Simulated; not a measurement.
# Sb6Er, RPBE: a self-consistent calculation at fixed positions

Program: an electronic-structure code (development build), plane waves with its own PAW datasets. The system is an isolated atom, molecule or cluster in a periodic box.

## Input

Lengths are in Å, energies in eV and positions fractional. Keys for the starting density, mixing and convergence are left out.

```yaml
crystal:
  lattice:
    - [14.756715, 0.0, 0.0]
    - [0.0, 14.875643, 0.0]
    - [0.0, 0.0, 14.681204]
  atoms:
    - { symbol: Sb, position: [0.395748956, 0.432243364, 0.34009274] }
    - { symbol: Sb, position: [0.338352461, 0.581092547, 0.57163191] }
    - { symbol: Sb, position: [0.465136227, 0.335647404, 0.601197924] }
    - { symbol: Sb, position: [0.538393965, 0.664352596, 0.390477372] }
    - { symbol: Sb, position: [0.661647539, 0.415937441, 0.420767566] }
    - { symbol: Sb, position: [0.611829111, 0.572593144, 0.65990726] }
    - { symbol: Er, position: [0.500475769, 0.499067502, 0.493421269], spin: 3 }
kpoints:
  mp_grid: { grid: [1, 1, 1], shift: [0.0, 0.0, 0.0] }
magnetization:
  spin_polarized: true
scf:
  occupations: { method: fermi_dirac }
hamiltonian:
  pseudopotentials: { kind: paw }
  xc: rpbe
basis:
  ecutwfc: 420
```

## Result

- Free energy: -51049.6748 eV per cell, -7292.8107 eV per atom (its zero depends on the PAW datasets)
- Energy extrapolated to zero smearing: -51049.5531 eV per cell
- Valence electrons: 112
- k-points at the start of the run: 1
- Spin: collinear
- Total spin moment of the cell: about 1.9 μB

Electrons near each atom are the smooth valence density's integral over a sphere (radii in Å: Sb 1.40, Er 1.40). The spheres may overlap, only waves up to 11 Å⁻¹ are summed, and the values aren't ionic charges. The spin moments are the program's own, from other spheres that don't overlap.

| Atom | Electrons | Spin moment, μB |
|---|---|---|
| Sb 1 | 12.86 | -0.46 |
| Sb 2 | 12.86 | 0.03 |
| Sb 3 | 12.85 | 0.35 |
| Sb 4 | 12.85 | 0.34 |
| Sb 5 | 12.87 | 0.03 |
| Sb 6 | 12.82 | -0.76 |
| Er 7 | 20.07 | 2.69 |

Long-wave Fourier components of the smooth valence density, as its integral over the cell times exp(-iG·r), in electrons:

| h k l | d, Å | Re | Im |
|---|---|---|---|
| 0 1 0 | 14.876 | -88.2 | 0.03 |
| 1 0 0 | 14.757 | -88.0 | 0.91 |
| 0 0 1 | 14.681 | -86.0 | -2.12 |
| 1 1 0 | 10.476 | 67.0 | -0.27 |
| 1 -1 0 | 10.476 | 69.4 | -0.65 |
| 0 1 1 | 10.449 | 66.5 | 2.16 |
| 0 1 -1 | 10.449 | 69.9 | -1.44 |
| 1 0 1 | 10.408 | 67.9 | 1.86 |
| 1 0 -1 | 10.408 | 68.0 | -2.30 |
| 1 1 1 | 8.528 | -56.5 | -2.74 |
| 1 1 -1 | 8.528 | -54.1 | 1.74 |
| 1 -1 1 | 8.528 | -46.0 | -0.85 |
| 1 -1 -1 | 8.528 | -56.1 | 1.85 |
| 0 2 0 | 7.438 | 38.3 | -0.01 |

This state isn't known to be the ground state.
